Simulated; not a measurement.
# As2I6, r2SCAN: a self-consistent calculation at fixed positions

Program: an electronic-structure code (development build), plane waves with its own PAW datasets. The cell is strained, with displaced atoms. It was generated, and needn't be a real material.

## Input

Lengths are in Å, energies in eV and positions fractional. Keys for the starting density, mixing and convergence are left out.

```yaml
crystal:
  lattice:
    - [3.562046, 6.176783, 0.097253]
    - [-3.492691, 6.136741, 0.087146]
    - [-0.013099, -3.998971, 7.101365]
  atoms:
    - { symbol: As, position: [0.192958, 0.213338, 0.595016] }
    - { symbol: As, position: [0.802253, 0.815379, 0.408556] }
    - { symbol: I, position: [0.408573, 0.074987, 0.237826] }
    - { symbol: I, position: [0.753459, 0.41717, 0.236568] }
    - { symbol: I, position: [0.077952, 0.740566, 0.242862] }
    - { symbol: I, position: [0.557586, 0.923848, 0.739163] }
    - { symbol: I, position: [0.256689, 0.579686, 0.756864] }
    - { symbol: I, position: [0.937539, 0.244476, 0.752811] }
kpoints:
  mp_grid: { grid: [3, 3, 3], shift: [0.0, 0.0, 0.0] }
magnetization:
  spin_polarized: false
scf:
  occupations: { method: fermi_dirac, width: 0.025 }
  lower_state_search: "off"
hamiltonian:
  pseudopotentials: { kind: paw }
  xc: r2scan
basis:
  ecutwfc: 500
```

## Result

- Free energy: -54898.6737 eV per cell, -6862.3342 eV per atom (its zero depends on the PAW datasets)
- Energy extrapolated to zero smearing: -54898.6737 eV per cell
- Valence electrons: 132
- k-points at the start of the run: 14
- Spin: not polarised

Electrons near each atom are the smooth valence density's integral over a sphere (radii in Å: As 1.40, I 1.40). The spheres may overlap, only waves up to 11 Å⁻¹ are summed, and the values aren't ionic charges.

| Atom | Electrons |
|---|---|
| As 1 | 13.95 |
| As 2 | 13.78 |
| I 3 | 15.06 |
| I 4 | 15.04 |
| I 5 | 15.08 |
| I 6 | 15.09 |
| I 7 | 15.08 |
| I 8 | 15.10 |

Long-wave Fourier components of the smooth valence density, as its integral over the cell times exp(-iG·r), in electrons:

| h k l | d, Å | Re | Im |
|---|---|---|---|
| 0 0 1 | 7.160 | -19.8 | 0.26 |
| 1 0 0 | 5.940 | 8.96 | -3.90 |
| 0 1 0 | 5.879 | 8.32 | -0.93 |
| 1 1 -1 | 5.870 | 7.95 | -1.23 |
| 1 1 0 | 5.410 | -22.4 | -1.94 |
| 1 0 -1 | 5.298 | -23.1 | 0.60 |
| 0 1 -1 | 5.270 | -22.9 | -0.38 |
| 1 0 1 | 4.080 | 9.38 | -1.88 |
| 0 1 1 | 4.053 | 6.08 | -0.33 |
| 1 1 -2 | 3.988 | 9.59 | -0.25 |
| 0 0 2 | 3.580 | -60.1 | -5.08 |
| 1 1 1 | 3.573 | 23.6 | -1.56 |
| 2 1 -1 | 3.564 | -12.8 | -0.83 |
| 1 2 -1 | 3.530 | -12.0 | -3.61 |

This state isn't known to be the ground state.
